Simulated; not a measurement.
# As2Cs2H4O8, a composed functional: a self-consistent calculation at fixed positions

Program: an electronic-structure code (development build), plane waves with its own PAW datasets. The cell is strained, with displaced atoms. It was generated, and needn't be a real material.

## Input

Lengths are in Å, energies in eV and positions fractional. Keys for the starting density, mixing and convergence are left out.

```yaml
crystal:
  lattice:
    - [0.01456, 5.563579, 3.956302]
    - [0.00838, -5.549417, 3.936323]
    - [5.802779, -0.003876, -3.929528]
  atoms:
    - { symbol: As, position: [0.018924, 0.013861, 0.009439] }
    - { symbol: As, position: [0.733121, 0.252629, 0.495849] }
    - { symbol: Cs, position: [0.51691, 0.498096, 0.018349] }
    - { symbol: Cs, position: [0.239251, 0.750853, 0.499834] }
    - { symbol: H, position: [0.000132, 0.650237, 0.925271] }
    - { symbol: H, position: [0.713729, 0.068494, 0.07812] }
    - { symbol: H, position: [0.810501, 0.957479, 0.552683] }
    - { symbol: H, position: [0.379069, 0.227916, 0.403722] }
    - { symbol: O, position: [0.217167, 0.261916, 0.240726] }
    - { symbol: O, position: [0.045782, 0.994755, 0.77225] }
    - { symbol: O, position: [0.751526, 0.291992, 0.269913] }
    - { symbol: O, position: [0.020782, 0.480739, 0.733522] }
    - { symbol: O, position: [0.031521, 0.798495, 0.055054] }
    - { symbol: O, position: [0.74166, 0.967529, 0.949316] }
    - { symbol: O, position: [0.723066, 0.958297, 0.440291] }
    - { symbol: O, position: [0.547924, 0.270191, 0.547244] }
kpoints:
  mp_grid: { grid: [3, 3, 3], shift: [0.5, 0.0, 0.0] }
magnetization:
  spin_polarized: false
scf:
  occupations: { method: fermi_dirac }
  lower_state_search: "off"
hamiltonian:
  pseudopotentials: { kind: paw }
  xc:
    exchange: { pbe: { weight: 1.0, kappa: 0.606, mu: 0.198 } }
    correlation: pbe
basis:
  ecutwfc: 420
```

## Result

- Free energy: -25555.2675 eV per cell, -1597.2042 eV per atom (its zero depends on the PAW datasets)
- Energy extrapolated to zero smearing: -25555.2675 eV per cell
- Valence electrons: 100
- k-points at the start of the run: 14
- Spin: not polarised

Electrons near each atom are the smooth valence density's integral over a sphere (radii in Å: As 1.40, Cs 1.40, H 0.66, O 0.95). The spheres may overlap, only waves up to 11 Å⁻¹ are summed, and the values aren't ionic charges.

| Atom | Electrons |
|---|---|
| As 1 | 17.35 |
| As 2 | 17.00 |
| Cs 3 | 6.69 |
| Cs 4 | 6.69 |
| H 5 | 0.95 |
| H 6 | 0.86 |
| H 7 | 1.53 |
| H 8 | 0.76 |
| O 9 | 5.84 |
| O 10 | 5.72 |
| O 11 | 5.70 |
| O 12 | 5.64 |
| O 13 | 6.02 |
| O 14 | 5.91 |
| O 15 | 5.98 |
| O 16 | 6.23 |

Long-wave Fourier components of the smooth valence density, as its integral over the cell times exp(-iG·r), in electrons:

| h k l | d, Å | Re | Im |
|---|---|---|---|
| 0 0 1 | 5.814 | -0.19 | -2.56 |
| 1 0 0 | 5.650 | 17.2 | 16.0 |
| 0 1 0 | 5.633 | 17.4 | -17.1 |
| 1 0 -1 | 5.625 | 17.1 | -18.0 |
| 0 1 -1 | 5.613 | 18.3 | 15.9 |
| 1 -1 0 | 5.556 | 0.92 | -3.24 |
| 1 -1 1 | 4.019 | 35.0 | -0.87 |
| 1 -1 -1 | 4.015 | 34.2 | 2.09 |
| 1 1 -1 | 3.946 | 1.81 | -2.51 |
| 1 0 1 | 3.330 | 19.2 | -4.29 |
| 0 1 1 | 3.325 | 2.96 | 15.6 |
| 1 0 -2 | 3.314 | 1.85 | 17.4 |
| 0 1 -2 | 3.313 | 16.7 | -2.74 |
| 1 1 0 | 3.274 | 27.5 | 14.8 |

This state isn't known to be the ground state.
